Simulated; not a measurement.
# Si4Dy2Au4, r2SCAN: a self-consistent calculation at fixed positions

Program: an electronic-structure code (development build), plane waves with its own PAW datasets. The cell is a slab in vacuum. It was generated, and needn't be a real material.

## Input

Lengths are in Å, energies in eV and positions fractional. Keys for the starting density, mixing and convergence are left out.

```yaml
crystal:
  lattice:
    - [4.360325, 0.0, 0.0]
    - [2.144518, 5.56573, 0.0]
    - [0.0, 0.0, 24.16379348]
  atoms:
    - { symbol: Si, position: [0.250622, 0.440887, 0.48091563] }
    - { symbol: Si, position: [0.079835, 0.696217, 0.64823404] }
    - { symbol: Si, position: [0.600599, 0.802485, 0.35176596] }
    - { symbol: Si, position: [0.437032, 0.044722, 0.5195432] }
    - { symbol: Dy, position: [0.925965, 0.124883, 0.42016052] }
    - { symbol: Dy, position: [0.755099, 0.376381, 0.58186006] }
    - { symbol: Au, position: [0.211545, 0.556975, 0.37485299] }
    - { symbol: Au, position: [0.048016, 0.82406, 0.54253063] }
    - { symbol: Au, position: [0.628404, 0.692373, 0.45977747] }
    - { symbol: Au, position: [0.460516, 0.936734, 0.62686281] }
kpoints:
  mp_grid: { grid: [5, 3, 1], shift: [0.5, 0.0, 0.0] }
magnetization:
  spin_polarized: false
scf:
  occupations: { method: fermi_dirac }
hamiltonian:
  pseudopotentials: { kind: paw }
  xc: r2scan
efield:
  axis: 3
  dipole_correction: true
basis:
  ecutwfc: 500
```

## Result

- Free energy: -76438.3289 eV per cell, -7643.8329 eV per atom (its zero depends on the PAW datasets)
- Energy extrapolated to zero smearing: -76437.9530 eV per cell
- Valence electrons: 132
- k-points at the start of the run: 8
- Spin: not polarised

Electrons near each atom are the smooth valence density's integral over a sphere (radii in Å: Si 1.40, Dy 1.40, Au 1.40). The spheres may overlap, only waves up to 11 Å⁻¹ are summed, and the values aren't ionic charges.

| Atom | Electrons |
|---|---|
| Si 1 | 3.41 |
| Si 2 | 3.01 |
| Si 3 | 2.97 |
| Si 4 | 3.54 |
| Dy 5 | 17.72 |
| Dy 6 | 17.71 |
| Au 7 | 17.83 |
| Au 8 | 18.01 |
| Au 9 | 18.00 |
| Au 10 | 17.84 |

Long-wave Fourier components of the smooth valence density, as its integral over the cell times exp(-iG·r), in electrons:

| h k l | d, Å | Re | Im |
|---|---|---|---|
| 0 0 1 | 24.164 | -110 | 0.64 |
| 0 0 2 | 12.082 | 56.7 | -0.73 |
| 0 0 3 | 8.055 | -1.42 | 0.19 |
| 0 0 4 | 6.041 | -31.4 | 0.60 |
| 0 1 0 | 5.566 | 1.27 | 21.5 |
| 0 1 1 | 5.424 | -1.68 | -5.24 |
| 0 1 -1 | 5.424 | -0.79 | -30.2 |
| 0 1 2 | 5.055 | 1.77 | -5.78 |
| 0 1 -2 | 5.055 | 0.59 | 25.4 |
| 0 0 5 | 4.833 | 35.8 | -1.10 |
| 0 1 3 | 4.579 | -1.56 | 1.74 |
| 0 1 -3 | 4.579 | -0.81 | -12.0 |
| 0 1 4 | 4.093 | 1.23 | 15.1 |
| 0 1 -4 | 4.093 | 1.21 | 0.33 |

This state isn't known to be the ground state.
